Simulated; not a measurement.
# O6F2Be4B2, a composed functional: a self-consistent calculation at fixed positions

Program: an electronic-structure code (development build), plane waves with its own PAW datasets. The cell is strained, with displaced atoms. It was generated, and needn't be a real material.

## Input

Lengths are in Å, energies in eV and positions fractional. Keys for the starting density, mixing and convergence are left out.

```yaml
crystal:
  lattice:
    - [3.854903, 2.150759, 0.033452]
    - [3.864682, -2.167693, -0.021752]
    - [2.553125, -0.109039, -8.307237]
  atoms:
    - { symbol: O, position: [0.078705, 0.951054, 0.241309] }
    - { symbol: O, position: [0.911251, 0.082489, 0.759156] }
    - { symbol: F, position: [0.495141, 0.969676, 0.006389] }
    - { symbol: F, position: [0.978925, 0.492007, 0.513872] }
    - { symbol: Be, position: [0.400748, 0.945977, 0.177289] }
    - { symbol: Be, position: [0.061645, 0.598933, 0.320124] }
    - { symbol: Be, position: [0.562039, 0.058985, 0.803598] }
    - { symbol: Be, position: [0.910114, 0.468338, 0.684691] }
    - { symbol: B, position: [0.777079, 0.262514, 0.25202] }
    - { symbol: B, position: [0.208383, 0.726965, 0.766812] }
    - { symbol: O, position: [0.573489, 0.731115, 0.757752] }
    - { symbol: O, position: [0.238728, 0.440348, 0.742556] }
    - { symbol: O, position: [0.447576, 0.278163, 0.247008] }
    - { symbol: O, position: [0.742362, 0.537487, 0.264263] }
kpoints:
  mp_grid: { grid: [5, 5, 2], shift: [0.0, 0.5, 0.5] }
magnetization:
  spin_polarized: false
scf:
  occupations: { method: gaussian, width: 0.01 }
  lower_state_search: "off"
hamiltonian:
  pseudopotentials: { kind: paw }
  xc: { exchange: r2scan, correlation: pbesol }
basis:
  ecutwfc: 500
```

## Result

- Free energy: -5749.3196 eV per cell, -410.6657 eV per atom (its zero depends on the PAW datasets)
- Energy extrapolated to zero smearing: -5749.3196 eV per cell
- Valence electrons: 64
- k-points at the start of the run: 25
- Spin: not polarised

Electrons near each atom are the smooth valence density's integral over a sphere (radii in Å: O 0.95, F 0.96, Be 1.31, B 1.15). The spheres may overlap, only waves up to 11 Å⁻¹ are summed, and the values aren't ionic charges.

| Atom | Electrons |
|---|---|
| O 1 | 6.22 |
| O 2 | 6.03 |
| F 3 | 6.89 |
| F 4 | 6.90 |
| Be 5 | 5.82 |
| Be 6 | 4.26 |
| Be 7 | 4.94 |
| Be 8 | 6.50 |
| B 9 | 6.39 |
| B 10 | 4.87 |
| O 11 | 6.00 |
| O 12 | 6.16 |
| O 13 | 5.97 |
| O 14 | 6.20 |

Long-wave Fourier components of the smooth valence density, as the integral over the cell of the density times exp(-iG·r), in electrons:

| h k l | d, Å | Re | Im |
|---|---|---|---|
| 0 0 1 | 8.309 | 0.43 | 0.35 |
| 0 0 2 | 4.154 | -25.0 | -0.57 |
| 1 1 1 | 3.812 | -0.90 | -3.09 |
| 1 0 0 | 3.732 | 0.02 | 1.62 |
| 0 1 0 | 3.722 | -2.28 | -0.59 |
| 1 1 0 | 3.691 | -6.45 | -3.23 |
| 0 1 1 | 3.634 | 9.18 | 0.72 |
| 1 0 1 | 3.577 | -10.1 | 0.14 |
| 1 1 2 | 3.276 | -16.6 | 0.01 |
| 1 0 -1 | 3.255 | -14.3 | -2.68 |
| 0 1 -1 | 3.201 | 17.6 | 2.32 |
| 1 1 -1 | 3.058 | 2.27 | 2.33 |
| 0 1 2 | 3.039 | 1.21 | 2.26 |
| 1 0 2 | 2.968 | -1.89 | -1.03 |

This state isn't known to be the ground state.
